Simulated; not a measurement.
# Tl4O8H4, a composed functional: a self-consistent calculation at fixed positions

Program: an electronic-structure code (development build), plane waves with its own PAW datasets. The cell is a known structure type with other elements put in, at an estimated volume. It was generated, and needn't be a real material.

## Input

Lengths are in Å, energies in eV and positions fractional. Keys for the starting density, mixing and convergence are left out.

```yaml
crystal:
  lattice:
    - [6.624603, 0.0, 0.0]
    - [0.0, 5.849674, 0.0]
    - [-1.069115, 0.0, 6.586372]
  atoms:
    - { symbol: Tl, position: [0.18837, 0.05659, 0.32438] }
    - { symbol: Tl, position: [0.81163, 0.55659, 0.17562] }
    - { symbol: Tl, position: [0.81163, 0.94341, 0.67562] }
    - { symbol: Tl, position: [0.18837, 0.44341, 0.82438] }
    - { symbol: O, position: [0.242, 0.931, 0.936] }
    - { symbol: O, position: [0.758, 0.431, 0.564] }
    - { symbol: O, position: [0.758, 0.069, 0.064] }
    - { symbol: O, position: [0.242, 0.569, 0.436] }
    - { symbol: O, position: [0.5128, 0.7424, 0.86] }
    - { symbol: O, position: [0.4872, 0.2424, 0.64] }
    - { symbol: O, position: [0.4872, 0.2576, 0.14] }
    - { symbol: O, position: [0.5128, 0.7576, 0.36] }
    - { symbol: H, position: [0.433, 0.908, 0.946] }
    - { symbol: H, position: [0.567, 0.408, 0.554] }
    - { symbol: H, position: [0.567, 0.092, 0.054] }
    - { symbol: H, position: [0.433, 0.592, 0.446] }
kpoints:
  mp_grid: { grid: [3, 3, 3], shift: [0.0, 0.5, 0.5] }
magnetization:
  spin_polarized: false
scf:
  occupations: { method: gaussian, width: 0.0677 }
  lower_state_search: "off"
hamiltonian:
  pseudopotentials: { kind: paw }
  xc: { exchange: pbe, correlation: lyp }
basis:
  ecutwfc: 420
```

## Result

- Free energy: -50304.0316 eV per cell, -3144.0020 eV per atom (its zero depends on the PAW datasets)
- Energy extrapolated to zero smearing: -50304.0114 eV per cell
- Valence electrons: 104
- k-points at the start of the run: 10
- Spin: not polarised

Electrons near each atom are the smooth valence density's integral over a sphere (radii in Å: Tl 1.40, O 0.95, H 0.66). The spheres may overlap, only waves up to 11 Å⁻¹ are summed, and the values aren't ionic charges.

| Atom | Electrons |
|---|---|
| Tl 1 | 11.02 |
| Tl 2 | 11.02 |
| Tl 3 | 11.02 |
| Tl 4 | 11.02 |
| O 5 | 5.38 |
| O 6 | 5.38 |
| O 7 | 5.38 |
| O 8 | 5.38 |
| O 9 | 5.38 |
| O 10 | 5.38 |
| O 11 | 5.38 |
| O 12 | 5.38 |
| H 13 | 0.71 |
| H 14 | 0.71 |
| H 15 | 0.71 |
| H 16 | 0.71 |

Long-wave Fourier components of the smooth valence density, as its integral over the cell times exp(-iG·r), in electrons:

| h k l | d, Å | Re | Im |
|---|---|---|---|
| 1 0 0 | 6.539 | -8.03 | 0.00 |
| 0 1 1 | 4.374 | 3.37 | 0.00 |
| 0 1 -1 | 4.374 | 3.37 | 0.00 |
| 1 1 0 | 4.360 | -4.14 | 0.00 |
| 1 -1 0 | 4.360 | 4.14 | 0.00 |
| 1 1 -1 | 3.829 | 13.1 | 0.00 |
| 1 -1 -1 | 3.829 | 13.1 | 0.00 |
| 1 1 1 | 3.469 | -22.5 | 0.00 |
| 1 -1 1 | 3.469 | -22.5 | 0.00 |
| 0 0 2 | 3.293 | -6.82 | 0.00 |
| 2 0 0 | 3.269 | -19.8 | 0.00 |
| 1 0 -2 | 3.151 | -37.7 | 0.00 |
| 0 2 0 | 2.925 | 15.2 | 0.00 |
| 0 1 2 | 2.870 | -14.8 | 0.00 |

This state isn't known to be the ground state.
